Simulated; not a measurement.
# Zn4Br4S4Cu4, a composed functional: a self-consistent calculation at fixed positions

Program: an electronic-structure code (development build), plane waves with its own PAW datasets. The cell is a known structure type with other elements put in, then strained and with its atoms displaced. It was generated, and needn't be a real material.

## Input

Lengths are in Å, energies in eV and positions fractional. Keys for the starting density, mixing and convergence are left out.

```yaml
crystal:
  lattice:
    - [9.587694, -0.040964, -0.204904]
    - [-0.037587, 8.350309, 0.010358]
    - [-0.084714, 0.004667, 3.941814]
  atoms:
    - { symbol: Zn, position: [0.260627, 0.232761, 0.45194] }
    - { symbol: Zn, position: [0.746994, 0.783697, 0.468188] }
    - { symbol: Br, position: [0.256664, 0.997315, 0.013658] }
    - { symbol: Br, position: [0.747885, 0.997785, 0.0481] }
    - { symbol: Zn, position: [0.505429, 0.521587, 0.528391] }
    - { symbol: Zn, position: [0.995095, 0.503825, 0.491167] }
    - { symbol: S, position: [0.485501, 0.23619, 0.494552] }
    - { symbol: S, position: [0.498213, 0.743436, 0.517426] }
    - { symbol: S, position: [0.984652, 0.727324, 0.538033] }
    - { symbol: S, position: [0.0186, 0.230624, 0.57949] }
    - { symbol: Br, position: [0.234681, 0.530359, 0.004944] }
    - { symbol: Br, position: [0.747945, 0.482252, 0.01645] }
    - { symbol: Cu, position: [0.575792, 0.207762, 0.985887] }
    - { symbol: Cu, position: [0.4213, 0.823222, 0.020685] }
    - { symbol: Cu, position: [0.078397, 0.79746, 0.942084] }
    - { symbol: Cu, position: [0.929775, 0.204591, 0.022592] }
kpoints:
  mp_grid: { grid: [2, 2, 5], shift: [0.0, 0.0, 0.5] }
magnetization:
  spin_polarized: false
scf:
  occupations: { method: fermi_dirac, width: 0.0132 }
  lower_state_search: "off"
hamiltonian:
  pseudopotentials: { kind: paw }
  xc:
    exchange: { pbe: { weight: 1.0, kappa: 1.082, mu: 0.1833 } }
    correlation: pbesol
basis:
  ecutwfc: 420
```

## Result

- Free energy: -54399.3676 eV per cell, -3399.9605 eV per atom (its zero depends on the PAW datasets)
- Energy extrapolated to zero smearing: -54399.3676 eV per cell
- Valence electrons: 176
- k-points at the start of the run: 12
- Spin: not polarised

Electrons near each atom are the smooth valence density's integral over a sphere (radii in Å: Zn 1.40, Br 1.40, S 1.32, Cu 1.40). The spheres may overlap, only waves up to 11 Å⁻¹ are summed, and the values aren't ionic charges.

| Atom | Electrons |
|---|---|
| Zn 1 | 11.29 |
| Zn 2 | 11.19 |
| Br 3 | 6.35 |
| Br 4 | 6.20 |
| Zn 5 | 11.73 |
| Zn 6 | 11.74 |
| S 7 | 5.65 |
| S 8 | 5.92 |
| S 9 | 6.20 |
| S 10 | 5.67 |
| Br 11 | 6.09 |
| Br 12 | 6.08 |
| Cu 13 | 18.79 |
| Cu 14 | 18.94 |
| Cu 15 | 18.98 |
| Cu 16 | 18.84 |

Long-wave Fourier components of the smooth valence density, as its integral over the cell times exp(-iG·r), in electrons:

| h k l | d, Å | Re | Im |
|---|---|---|---|
| 1 0 0 | 9.581 | -0.50 | -1.05 |
| 0 1 0 | 8.350 | 4.74 | 0.97 |
| 1 -1 0 | 6.322 | -12.9 | -1.96 |
| 1 1 0 | 6.268 | 6.28 | -1.63 |
| 2 0 0 | 4.790 | 36.8 | 0.16 |
| 0 2 0 | 4.175 | -48.8 | 0.39 |
| 2 -1 0 | 4.171 | -11.0 | 4.46 |
| 2 1 0 | 4.140 | -9.31 | 2.11 |
| 0 0 1 | 3.939 | 27.8 | 0.12 |
| 1 -2 0 | 3.840 | -11.1 | 3.51 |
| 1 2 0 | 3.815 | 7.81 | -2.31 |
| 1 0 -1 | 3.699 | -1.68 | -5.03 |
| 1 0 1 | 3.590 | 2.78 | 2.66 |
| 0 1 1 | 3.566 | 29.4 | -5.63 |

This state isn't known to be the ground state.
